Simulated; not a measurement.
# Sc2Fe4, r2SCAN +U with spin-orbit coupling: a self-consistent calculation at fixed positions

Program: an electronic-structure code (development build), plane waves with its own PAW datasets. The cell matches entry 1523284 of the Crystallography Open Database, at 0.992 times its volume per atom.

## Input

Lengths are in Å, energies in eV and positions fractional. Keys for the starting density, mixing and convergence are left out.

```yaml
crystal:
  lattice:
    - [0.0, 3.510172, 3.510172]
    - [3.510172, 0.0, 3.510172]
    - [3.510172, 3.510172, 0.0]
  atoms:
    - { symbol: Sc, position: [0.0, 0.0, 0.0] }
    - { symbol: Sc, position: [0.25, 0.25, 0.25] }
    - { symbol: Fe, position: [0.625, 0.625, 0.625] }
    - { symbol: Fe, position: [0.125, 0.625, 0.625] }
    - { symbol: Fe, position: [0.625, 0.625, 0.125] }
    - { symbol: Fe, position: [0.625, 0.125, 0.625] }
kpoints:
  mp_grid: { grid: [5, 5, 5], shift: [0.0, 0.0, 0.0] }
magnetization:
  noncollinear: true
  spin_orbit: true
scf:
  occupations: { method: gaussian, width: 0.0569 }
hamiltonian:
  pseudopotentials: { kind: paw_fr }
  xc: r2scan
  hubbard:
    projectors: all-electron-ortho-atomic
    sites: [{ species: Fe, l: d, u_eff: 1.28 }]
basis:
  ecutwfc: 500
```

## Result

- Free energy: -22211.3781 eV per cell, -3701.8963 eV per atom (its zero depends on the PAW datasets)
- Energy extrapolated to zero smearing: -22211.3721 eV per cell
- Valence electrons: 86
- k-points at the start of the run: 10
- Spin: spinor wavefunctions, with every site's spin moment under 0.01 μB

Electrons near each atom are the smooth valence density's integral over a sphere (radii in Å: Sc 1.40, Fe 1.40). The spheres may overlap, only waves up to 11 Å⁻¹ are summed, and the values aren't ionic charges.

| Atom | Electrons |
|---|---|
| Sc 1 | 9.58 |
| Sc 2 | 9.58 |
| Fe 3 | 15.95 |
| Fe 4 | 15.95 |
| Fe 5 | 15.95 |
| Fe 6 | 15.95 |

Eigenvalues of the Hubbard occupation matrices (spin and orbital together):

- Fe 3 3d: 0.55 0.55 0.56 0.56 0.77 0.77 0.80 0.80 0.81 0.81
- Fe 4 3d: 0.55 0.55 0.56 0.56 0.77 0.77 0.80 0.80 0.81 0.81
- Fe 5 3d: 0.55 0.55 0.56 0.56 0.77 0.77 0.80 0.80 0.81 0.81
- Fe 6 3d: 0.55 0.55 0.56 0.56 0.77 0.77 0.80 0.80 0.81 0.81

Long-wave Fourier components of the smooth valence density, as its integral over the cell times exp(-iG·r), in electrons:

| h k l | d, Å | Re | Im |
|---|---|---|---|
| 1 1 1 | 4.053 | -10.8 | -10.8 |
| 0 1 0 | 4.053 | -10.8 | 10.8 |
| 1 0 0 | 4.053 | -10.8 | 10.8 |
| 0 0 1 | 4.053 | -10.8 | 10.8 |
| 1 2 1 | 2.482 | 10.4 | 0.00 |
| 2 1 1 | 2.482 | 10.4 | 0.00 |
| 0 1 -1 | 2.482 | 10.4 | 0.00 |
| 1 0 -1 | 2.482 | 10.4 | 0.00 |
| 1 1 2 | 2.482 | 10.4 | 0.00 |
| 1 -1 0 | 2.482 | 10.4 | 0.00 |
| 1 2 2 | 2.117 | 16.9 | -16.9 |
| 2 1 2 | 2.117 | 16.9 | -16.9 |
| 0 1 2 | 2.117 | 16.9 | 16.9 |
| 0 2 1 | 2.117 | 16.9 | 16.9 |

A later search on this cell and these settings reached a state 732 meV per atom lower, so the state above isn't the ground state.
